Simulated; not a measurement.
# Se2TbRb, PBE +U: a self-consistent calculation at fixed positions

Program: an electronic-structure code (development build), plane waves with its own PAW datasets. The cell is strained, with displaced atoms. It was generated, and needn't be a real material.

## Input

Lengths are in Å, energies in eV and positions fractional. Keys for the starting density, mixing and convergence are left out.

```yaml
crystal:
  lattice:
    - [2.070617, 3.598915, -0.000282]
    - [-2.073387, 3.600515, -0.000729]
    - [0.001758, -2.4009, 7.752197]
  atoms:
    - { symbol: Se, position: [0.248581, 0.228235, 0.683037] }
    - { symbol: Se, position: [0.73014, 0.747875, 0.287193] }
    - { symbol: Tb, position: [0.518425, 0.48417, 0.498694] }
    - { symbol: Rb, position: [0.009203, 0.971442, 0.025279] }
kpoints:
  mp_grid: { grid: [5, 5, 3], shift: [0.5, 0.0, 0.0] }
magnetization:
  spin_polarized: true
scf:
  occupations: { method: fermi_dirac }
hamiltonian:
  pseudopotentials: { kind: paw }
  xc: pbe
  hubbard:
    projectors: all-electron-ortho-atomic
    sites: [{ species: Tb, l: f, u_eff: 5.96 }]
basis:
  ecutwfc: 420
```

## Result

- Free energy: -24155.4263 eV per cell, -6038.8566 eV per atom (its zero depends on the PAW datasets)
- Energy extrapolated to zero smearing: -24155.4263 eV per cell
- Valence electrons: 60
- k-points at the start of the run: 38
- Spin: collinear
- Total spin moment of the cell: about 6.0 μB

Electrons near each atom are the smooth valence density's integral over a sphere (radii in Å: Se 1.40, Tb 1.40, Rb 1.40). The spheres may overlap, only waves up to 11 Å⁻¹ are summed, and the values aren't ionic charges. The spin moments are the program's own, from other spheres that don't overlap.

| Atom | Electrons | Spin moment, μB |
|---|---|---|
| Se 1 | 15.18 | -0.03 |
| Se 2 | 15.18 | -0.03 |
| Tb 3 | 16.69 | 5.99 |
| Rb 4 | 7.51 | 0.00 |

Eigenvalues of the Hubbard occupation matrices (spin up; spin down):

- Tb 3 4f: 1.00 1.00 1.00 1.00 1.00 1.00 1.00; 0.00 0.00 0.00 0.01 0.01 0.02 1.00

Long-wave Fourier components of the smooth valence density, as its integral over the cell times exp(-iG·r), in electrons:

| h k l | d, Å | Re | Im |
|---|---|---|---|
| 0 0 1 | 7.752 | -19.2 | -2.29 |
| 0 0 2 | 3.876 | -1.04 | -5.21 |
| 1 1 -1 | 3.558 | -0.26 | 2.08 |
| 0 1 0 | 3.550 | -6.32 | -0.25 |
| 1 0 0 | 3.548 | -9.12 | 1.12 |
| 1 1 0 | 3.438 | -6.12 | -2.99 |
| 0 1 -1 | 3.433 | -5.80 | 3.20 |
| 1 0 -1 | 3.430 | -4.67 | -0.49 |
| 1 1 -2 | 3.061 | 33.1 | 0.62 |
| 0 1 1 | 3.056 | 36.1 | 4.81 |
| 1 0 1 | 3.055 | 36.9 | 1.29 |
| 1 1 1 | 2.846 | -0.45 | 1.58 |
| 0 1 -2 | 2.844 | 4.17 | -0.40 |
| 1 0 -2 | 2.842 | 6.53 | 0.79 |

This state isn't known to be the ground state. An open f shell has many self-consistent states, and a run often ends in a higher one.
